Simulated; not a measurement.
# Li2NTeO6, a composed functional: a self-consistent calculation at fixed positions

Program: an electronic-structure code (development build), plane waves with its own PAW datasets. The cell is a known structure type with other elements put in, then strained and with its atoms displaced. It was generated, and needn't be a real material.

## Input

Lengths are in Å, energies in eV and positions fractional. Keys for the starting density, mixing and convergence are left out.

```yaml
crystal:
  lattice:
    - [5.03874, 0.028033, -0.055007]
    - [-2.495093, 4.308577, 0.083218]
    - [-2.560368, 1.484262, 4.52486]
  atoms:
    - { symbol: Li, position: [0.281309, 0.719314, 0.892918] }
    - { symbol: Li, position: [0.769831, 0.230351, 0.331922] }
    - { symbol: "N", position: [0.978109, 0.027176, 0.989064] }
    - { symbol: Te, position: [0.48163, 0.496349, 0.490761] }
    - { symbol: O, position: [0.147472, 0.283757, 0.228273] }
    - { symbol: O, position: [0.733241, 0.624568, 0.256758] }
    - { symbol: O, position: [0.402823, 0.856693, 0.259036] }
    - { symbol: O, position: [0.195627, 0.375427, 0.721948] }
    - { symbol: O, position: [0.645351, 0.136776, 0.72105] }
    - { symbol: O, position: [0.939019, 0.756701, 0.789781] }
kpoints:
  mp_grid: { grid: [4, 5, 4], shift: [0.0, 0.5, 0.5] }
magnetization:
  spin_polarized: false
scf:
  occupations: { method: cold, width: 0.0199 }
  lower_state_search: "off"
hamiltonian:
  pseudopotentials: { kind: paw }
  xc: { exchange: { rpw86: 0.79, rpbe: 0.21 }, correlation: lda }
basis:
  ecutwfc: 420
```

## Result

- Free energy: -11360.1492 eV per cell, -1136.0149 eV per atom (its zero depends on the PAW datasets)
- Energy extrapolated to zero smearing: -11360.1491 eV per cell
- Valence electrons: 63
- k-points at the start of the run: 40
- Spin: not polarised

Electrons near each atom are the smooth valence density's integral over a sphere (radii in Å: Li 1.40, N 1.02, Te 1.40, O 0.95). The spheres may overlap, only waves up to 11 Å⁻¹ are summed, and the values aren't ionic charges.

| Atom | Electrons |
|---|---|
| Li 1 | 4.41 |
| Li 2 | 3.54 |
| N 3 | 4.17 |
| Te 4 | 15.56 |
| O 5 | 5.75 |
| O 6 | 5.70 |
| O 7 | 5.88 |
| O 8 | 5.57 |
| O 9 | 5.67 |
| O 10 | 5.52 |

Long-wave Fourier components of the smooth valence density, as its integral over the cell times exp(-iG·r), in electrons:

| h k l | d, Å | Re | Im |
|---|---|---|---|
| 0 0 1 | 4.477 | -7.66 | -1.44 |
| 1 -1 -1 | 4.160 | -8.36 | 2.07 |
| 1 0 0 | 4.152 | -6.06 | -1.65 |
| 0 1 0 | 4.083 | -9.37 | -0.48 |
| 0 1 1 | 3.678 | 15.3 | 5.51 |
| 1 0 -1 | 3.675 | 15.4 | -6.11 |
| 1 -1 0 | 3.587 | 11.2 | 5.48 |
| 1 -1 -2 | 2.696 | 7.25 | 0.55 |
| 1 0 1 | 2.656 | 12.2 | 3.13 |
| 0 1 -1 | 2.619 | 8.72 | 1.87 |
| 2 -1 -1 | 2.519 | 2.88 | 3.65 |
| 1 1 0 | 2.513 | 3.42 | 1.48 |
| 1 -2 -1 | 2.488 | 2.60 | 3.01 |
| 0 1 2 | 2.308 | -9.19 | 0.13 |

This state isn't known to be the ground state.
